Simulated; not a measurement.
# K2Sb2O6, PBE: a self-consistent calculation at fixed positions

Program: an electronic-structure code (development build), plane waves with its own PAW datasets. The cell is a known structure type with other elements put in, at an estimated volume. It was generated, and needn't be a real material.

## Input

Lengths are in Å, energies in eV and positions fractional. Keys for the starting density, mixing and convergence are left out.

```yaml
crystal:
  lattice:
    - [2.867181, 4.966102, 0.0]
    - [-2.867181, 4.966102, 0.0]
    - [0.0, -3.310731, 5.744822]
  atoms:
    - { symbol: K, position: [0.6391, 0.6391, 0.9173] }
    - { symbol: K, position: [0.3609, 0.3609, 0.0827] }
    - { symbol: Sb, position: [0.83904, 0.83904, 0.51712] }
    - { symbol: Sb, position: [0.16096, 0.16096, 0.48288] }
    - { symbol: O, position: [0.8099, 0.0413, 0.2914] }
    - { symbol: O, position: [0.4402, 0.8099, 0.2914] }
    - { symbol: O, position: [0.0413, 0.4402, 0.2914] }
    - { symbol: O, position: [0.1901, 0.9587, 0.7086] }
    - { symbol: O, position: [0.5598, 0.1901, 0.7086] }
    - { symbol: O, position: [0.9587, 0.5598, 0.7086] }
kpoints:
  mp_grid: { grid: [4, 4, 3], shift: [0.0, 0.0, 0.5] }
magnetization:
  spin_polarized: false
scf:
  occupations: { method: fermi_dirac }
  lower_state_search: "off"
hamiltonian:
  pseudopotentials: { kind: paw }
  xc: pbe
basis:
  ecutwfc: 420
```

## Result

- Free energy: -19448.8892 eV per cell, -1944.8889 eV per atom (its zero depends on the PAW datasets)
- Energy extrapolated to zero smearing: -19448.8892 eV per cell
- Valence electrons: 84
- k-points at the start of the run: 26
- Spin: not polarised

Electrons near each atom are the smooth valence density's integral over a sphere (radii in Å: K 1.40, Sb 1.40, O 0.95). The spheres may overlap, only waves up to 11 Å⁻¹ are summed, and the values aren't ionic charges.

| Atom | Electrons |
|---|---|
| K 1 | 7.93 |
| K 2 | 7.93 |
| Sb 3 | 13.13 |
| Sb 4 | 13.13 |
| O 5 | 5.59 |
| O 6 | 5.59 |
| O 7 | 5.59 |
| O 8 | 5.59 |
| O 9 | 5.59 |
| O 10 | 5.59 |

Long-wave Fourier components of the smooth valence density, as its integral over the cell times exp(-iG·r), in electrons:

| h k l | d, Å | Re | Im |
|---|---|---|---|
| 0 0 1 | 5.745 | -20.4 | 0.00 |
| 0 1 0 | 4.772 | 7.70 | 0.00 |
| 1 0 0 | 4.772 | 7.70 | 0.00 |
| 1 1 -1 | 4.772 | 7.70 | 0.00 |
| 0 1 -1 | 4.303 | -16.0 | 0.00 |
| 1 0 -1 | 4.303 | -16.0 | 0.00 |
| 1 1 0 | 4.303 | -16.0 | 0.00 |
| 0 1 1 | 3.255 | -19.8 | 0.00 |
| 1 0 1 | 3.255 | -19.8 | 0.00 |
| 1 1 -2 | 3.255 | -19.8 | 0.00 |
| 0 0 2 | 2.872 | -1.20 | 0.00 |
| 1 2 -1 | 2.867 | 14.5 | 0.00 |
| 1 -1 0 | 2.867 | 14.5 | 0.00 |
| 2 1 -1 | 2.867 | 14.5 | 0.00 |

This state isn't known to be the ground state.
